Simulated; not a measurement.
# Cd2Gd2S4, r2SCAN +U: a self-consistent calculation at fixed positions

Program: an electronic-structure code (development build), plane waves with its own PAW datasets. The cell is a known structure type with other elements put in, at an estimated volume. It was generated, and needn't be a real material.

## Input

Lengths are in Å, energies in eV and positions fractional. Keys for the starting density, mixing and convergence are left out.

```yaml
crystal:
  lattice:
    - [0.0, 6.11143115, 0.0]
    - [6.11143115, 0.0, 0.0]
    - [3.05571558, 3.05571558, -5.82333328]
  atoms:
    - { symbol: Cd, position: [0.5, 0.5, 0.0] }
    - { symbol: Cd, position: [0.25, 0.75, 0.5] }
    - { symbol: Gd, position: [0.0, 0.0, 0.0] }
    - { symbol: Gd, position: [0.75, 0.25, 0.5] }
    - { symbol: S, position: [0.375, 0.3889, 0.75] }
    - { symbol: S, position: [0.6111, 0.125, 0.25] }
    - { symbol: S, position: [0.875, 0.8611, 0.75] }
    - { symbol: S, position: [0.1389, 0.625, 0.25] }
kpoints:
  mp_grid: { grid: [4, 4, 3], shift: [0.0, 0.0, 0.5] }
magnetization:
  spin_polarized: true
scf:
  occupations: { method: fermi_dirac }
hamiltonian:
  pseudopotentials: { kind: paw }
  xc: r2scan
  hubbard:
    projectors: all-electron-ortho-atomic
    sites: [{ species: Gd, l: f, u: 4.32, j: 0.43 }]
basis:
  ecutwfc: 500
```

## Result

- Free energy: -38861.3682 eV per cell, -4857.6710 eV per atom (its zero depends on the PAW datasets)
- Energy extrapolated to zero smearing: -38861.2974 eV per cell
- Valence electrons: 100
- k-points at the start of the run: 17
- Spin: collinear
- Total spin moment of the cell: about 15.6 μB

Electrons near each atom are the smooth valence density's integral over a sphere (radii in Å: Cd 1.40, Gd 1.40, S 1.32). The spheres may overlap, only waves up to 11 Å⁻¹ are summed, and the values aren't ionic charges. The spin moments are the program's own, from other spheres that don't overlap.

| Atom | Electrons | Spin moment, μB |
|---|---|---|
| Cd 1 | 18.72 | 0.03 |
| Cd 2 | 18.72 | 0.03 |
| Gd 3 | 15.75 | 7.17 |
| Gd 4 | 15.75 | 7.17 |
| S 5 | 5.46 | -0.02 |
| S 6 | 5.46 | -0.02 |
| S 7 | 5.46 | -0.02 |
| S 8 | 5.46 | -0.02 |

Long-wave Fourier components of the smooth valence density, as its integral over the cell times exp(-iG·r), in electrons:

| h k l | d, Å | Re | Im |
|---|---|---|---|
| 0 1 0 | 5.412 | -3.30 | 3.31 |
| 0 1 1 | 5.412 | -3.30 | -3.31 |
| 1 0 0 | 5.412 | -3.31 | -3.30 |
| 1 0 1 | 5.412 | -3.31 | 3.30 |
| 1 1 0 | 3.470 | 52.5 | 13.3 |
| 1 -1 1 | 3.470 | 52.5 | 13.3 |
| 1 -1 -1 | 3.470 | 52.5 | -13.3 |
| 1 1 2 | 3.470 | 52.5 | -13.3 |
| 0 1 -1 | 3.277 | -2.66 | -2.66 |
| 1 0 -1 | 3.277 | -2.66 | 2.66 |
| 0 1 2 | 3.277 | -2.66 | 2.66 |
| 1 0 2 | 3.277 | -2.66 | -2.66 |
| 0 2 1 | 3.056 | 37.4 | 0.00 |
| 2 0 1 | 3.056 | 37.4 | 0.00 |

This state isn't known to be the ground state.
